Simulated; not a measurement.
# PtRuF6, r2SCAN with spin-orbit coupling: a self-consistent calculation at fixed positions

Program: an electronic-structure code (development build), plane waves with its own PAW datasets. The cell is a known structure type with other elements put in, then strained and with its atoms displaced. It was generated, and needn't be a real material.

## Input

Lengths are in Å, energies in eV and positions fractional. Keys for the starting density, mixing and convergence are left out.

```yaml
crystal:
  lattice:
    - [5.113818, -0.161487, 0.196015]
    - [-2.696761, 4.48811, -0.06596]
    - [0.273699, -2.904172, 4.742998]
  atoms:
    - { symbol: Pt, position: [0.998619, 0.984704, 0.981351] }
    - { symbol: Ru, position: [0.47178, 0.959136, 0.471643], spin: 2, spin_axis: [0.04915, -0.52156, 0.8518] }
    - { symbol: F, position: [0.255379, 0.912013, 0.773928] }
    - { symbol: F, position: [0.900009, 0.146623, 0.775408] }
    - { symbol: F, position: [0.663326, 0.557714, 0.782696] }
    - { symbol: F, position: [0.753465, 0.131451, 0.2794] }
    - { symbol: F, position: [0.130325, 0.930859, 0.274913] }
    - { symbol: F, position: [0.337752, 0.464331, 0.272473] }
kpoints:
  mp_grid: { grid: [4, 5, 4], shift: [0.0, 0.0, 0.0] }
magnetization:
  noncollinear: true
  spin_orbit: true
scf:
  occupations: { method: fermi_dirac }
hamiltonian:
  pseudopotentials: { kind: paw_fr }
  xc: r2scan
basis:
  ecutwfc: 500
```

## Result

- Free energy: -23246.1073 eV per cell, -2905.7634 eV per atom (its zero depends on the PAW datasets)
- Energy extrapolated to zero smearing: -23246.0764 eV per cell
- Valence electrons: 76
- k-points at the start of the run: 80
- Spin: spinor wavefunctions
- Total spin moment of the cell: about (0.1, -1.0, 1.6) μB

Electrons near each atom are the smooth valence density's integral over a sphere (radii in Å: Pt 1.40, Ru 1.40, F 0.96). The spheres may overlap, only waves up to 11 Å⁻¹ are summed, and the values aren't ionic charges. The spin moments are the program's own, under a smooth weight round each atom that overlaps its neighbours', so an atom can show some of a neighbour's spin and they needn't add up to the total.

| Atom | Electrons | Spin moment (x, y, z), μB |
|---|---|---|
| Pt 1 | 18.27 | -0.01, -0.05, 0.07 |
| Ru 2 | 15.38 | 0.07, -0.68, 1.11 |
| F 3 | 6.96 | 0.00, -0.06, 0.10 |
| F 4 | 6.73 | 0.00, -0.04, 0.06 |
| F 5 | 6.91 | 0.00, -0.03, 0.04 |
| F 6 | 6.83 | 0.01, -0.09, 0.15 |
| F 7 | 6.75 | 0.00, -0.05, 0.08 |
| F 8 | 6.80 | 0.01, -0.07, 0.12 |

Long-wave Fourier components of the smooth valence density, as its integral over the cell times exp(-iG·r), in electrons:

| h k l | d, Å | Re | Im |
|---|---|---|---|
| 0 0 1 | 4.753 | 1.82 | -0.64 |
| 1 -1 0 | 4.252 | 4.89 | -0.12 |
| 1 0 0 | 4.196 | 4.37 | -2.83 |
| 0 1 -1 | 4.183 | 4.50 | 0.02 |
| 1 -1 1 | 3.935 | 29.9 | 0.17 |
| 0 1 0 | 3.775 | 30.1 | 1.30 |
| 1 0 -1 | 3.563 | 28.8 | -0.79 |
| 1 0 1 | 2.847 | 13.1 | 5.79 |
| 0 1 -2 | 2.746 | 12.1 | -1.72 |
| 1 -1 -1 | 2.726 | 13.8 | -4.89 |
| 1 -2 1 | 2.616 | 6.46 | -3.64 |
| 2 -1 0 | 2.547 | 6.26 | -0.69 |
| 1 -1 2 | 2.482 | -1.27 | -0.02 |
| 1 1 -1 | 2.474 | 0.09 | 0.88 |

A later search on this cell and these settings reached a state 12 meV per atom lower, so the state above isn't the ground state.
